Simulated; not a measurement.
# As4BrO6K, PBE: a self-consistent calculation at fixed positions

Program: an electronic-structure code (development build), plane waves with its own PAW datasets. The cell is a known structure type with other elements put in, at an estimated volume, with no exact symmetry. It was generated, and needn't be a real material.

## Input

Lengths are in Å, energies in eV and positions fractional. Keys for the starting density, mixing and convergence are left out.

```yaml
crystal:
  lattice:
    - [2.67290928, 4.49681481, -0.00291051]
    - [-2.58801833, 4.44780232, -0.07756804]
    - [0.12731659, -0.07923658, 8.97590366]
  atoms:
    - { symbol: As, position: [0.328366, 0.333255, 0.207568] }
    - { symbol: As, position: [0.686799, 0.643997, 0.204102] }
    - { symbol: As, position: [0.334842, 0.303331, 0.810941] }
    - { symbol: As, position: [0.650228, 0.681732, 0.786857] }
    - { symbol: Br, position: [0.023152, 0.980054, 0.989848] }
    - { symbol: O, position: [0.469178, 0.482319, 0.304078] }
    - { symbol: O, position: [0.468772, 0.024695, 0.321017] }
    - { symbol: O, position: [0.007853, 0.501486, 0.298807] }
    - { symbol: O, position: [0.992919, 0.481305, 0.698755] }
    - { symbol: O, position: [0.522588, 0.962069, 0.688022] }
    - { symbol: O, position: [0.444131, 0.501011, 0.668671] }
    - { symbol: K, position: [0.981436, 0.002426, 0.502199] }
kpoints:
  mp_grid: { grid: [4, 4, 2], shift: [0.5, 0.0, 0.0] }
magnetization:
  spin_polarized: true
scf:
  occupations: { method: fermi_dirac }
hamiltonian:
  pseudopotentials: { kind: paw }
  xc: pbe
basis:
  ecutwfc: 420
```

## Result

- Free energy: -27147.2545 eV per cell, -2262.2712 eV per atom (its zero depends on the PAW datasets)
- Energy extrapolated to zero smearing: -27147.2545 eV per cell
- Valence electrons: 112
- k-points at the start of the run: 16
- Spin: collinear, with every site's spin moment under 0.01 μB

Electrons near each atom are the smooth valence density's integral over a sphere (radii in Å: As 1.40, Br 1.40, O 0.95, K 1.40). The spheres may overlap, only waves up to 11 Å⁻¹ are summed, and the values aren't ionic charges.

| Atom | Electrons |
|---|---|
| As 1 | 16.68 |
| As 2 | 14.70 |
| As 3 | 14.53 |
| As 4 | 15.80 |
| Br 5 | 6.04 |
| O 6 | 6.00 |
| O 7 | 5.74 |
| O 8 | 5.97 |
| O 9 | 5.78 |
| O 10 | 5.99 |
| O 11 | 5.62 |
| K 12 | 7.79 |

Long-wave Fourier components of the smooth valence density, as its integral over the cell times exp(-iG·r), in electrons:

| h k l | d, Å | Re | Im |
|---|---|---|---|
| 0 0 1 | 8.972 | 1.27 | -0.05 |
| 1 0 0 | 4.571 | -22.5 | -3.31 |
| 0 1 0 | 4.495 | -21.8 | -1.62 |
| 0 0 2 | 4.486 | -50.6 | 0.46 |
| 1 1 0 | 4.471 | -25.5 | 1.15 |
| 1 0 1 | 4.099 | -4.52 | -2.92 |
| 0 1 -1 | 4.074 | -1.84 | -5.71 |
| 1 0 -1 | 4.048 | -2.52 | 0.50 |
| 1 1 -1 | 4.031 | -8.76 | 0.16 |
| 1 1 1 | 3.973 | -3.26 | -2.18 |
| 0 1 1 | 3.966 | -7.76 | 3.98 |
| 0 1 -2 | 3.230 | 28.4 | -3.50 |
| 1 0 2 | 3.227 | 33.2 | -0.46 |
| 1 1 -2 | 3.196 | 36.4 | 4.08 |

This state isn't known to be the ground state.
